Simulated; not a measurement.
# H2Si2O8, a composed functional: a self-consistent calculation at fixed positions

Program: an electronic-structure code (development build), plane waves with its own PAW datasets. The cell is a slab in vacuum. It was generated, and needn't be a real material.

## Input

Lengths are in Å, energies in eV and positions fractional. Keys for the starting density, mixing and convergence are left out.

```yaml
crystal:
  lattice:
    - [5.316959, 0.0, 0.0]
    - [-1.552261, -5.100649, 0.0]
    - [0.0, 0.0, 15.357423]
  atoms:
    - { symbol: H, position: [0.814695, 0.700544, 0.033242] }
    - { symbol: H, position: [0.629926, 0.868299, 0.233719] }
    - { symbol: Si, position: [0.027223, 0.484307, 0.167308] }
    - { symbol: Si, position: [0.407073, 0.089164, 0.097696] }
    - { symbol: O, position: [0.167859, 0.990429, 0.056305] }
    - { symbol: O, position: [0.845489, 0.657433, 0.166188] }
    - { symbol: O, position: [0.529982, 0.347831, 0.055298] }
    - { symbol: O, position: [0.062461, 0.44848, 0.077021] }
    - { symbol: O, position: [0.28037, 0.5864, 0.208634] }
    - { symbol: O, position: [0.393512, 0.114488, 0.192842] }
    - { symbol: O, position: [0.921753, 0.234787, 0.209555] }
    - { symbol: O, position: [0.584971, 0.912857, 0.095585] }
kpoints:
  mp_grid: { grid: [4, 4, 1], shift: [0.5, 0.0, 0.0] }
magnetization:
  spin_polarized: false
scf:
  occupations: { method: gaussian, width: 0.0125 }
  lower_state_search: "off"
hamiltonian:
  pseudopotentials: { kind: paw }
  xc: { exchange: { rpw86: 0.27, slater: 0.73 }, correlation: pbe }
basis:
  ecutwfc: 420
```

## Result

- Free energy: -5657.1480 eV per cell, -471.4290 eV per atom (its zero depends on the PAW datasets)
- Energy extrapolated to zero smearing: -5657.1475 eV per cell
- Valence electrons: 58
- k-points at the start of the run: 8
- Spin: not polarised

Electrons near each atom are the smooth valence density's integral over a sphere (radii in Å: H 0.66, Si 1.40, O 0.95). The spheres may overlap, only waves up to 11 Å⁻¹ are summed, and the values aren't ionic charges.

| Atom | Electrons |
|---|---|
| H 1 | 0.22 |
| H 2 | 0.22 |
| Si 3 | 10.89 |
| Si 4 | 10.67 |
| O 5 | 5.75 |
| O 6 | 5.60 |
| O 7 | 5.60 |
| O 8 | 5.68 |
| O 9 | 5.66 |
| O 10 | 5.62 |
| O 11 | 5.66 |
| O 12 | 5.59 |

Long-wave Fourier components of the smooth valence density, as its integral over the cell times exp(-iG·r), in electrons:

| h k l | d, Å | Re | Im |
|---|---|---|---|
| 0 0 1 | 15.357 | 35.4 | -39.0 |
| 0 0 2 | 7.679 | -3.65 | -38.2 |
| 0 0 3 | 5.119 | -15.7 | -11.9 |
| 0 1 0 | 5.101 | -1.38 | -5.23 |
| 1 0 0 | 5.087 | 0.49 | -5.50 |
| 0 1 1 | 4.841 | -2.30 | -0.99 |
| 0 1 -1 | 4.841 | 3.47 | -5.32 |
| 1 0 1 | 4.829 | -4.26 | -4.92 |
| 1 0 -1 | 4.829 | 2.04 | -1.74 |
| 1 -1 0 | 4.278 | -6.90 | -2.70 |
| 0 1 2 | 4.249 | 1.60 | -0.10 |
| 0 1 -2 | 4.249 | 5.10 | -0.96 |
| 1 0 2 | 4.241 | -5.42 | -0.37 |
| 1 0 -2 | 4.241 | -1.14 | -0.48 |

This state isn't known to be the ground state.
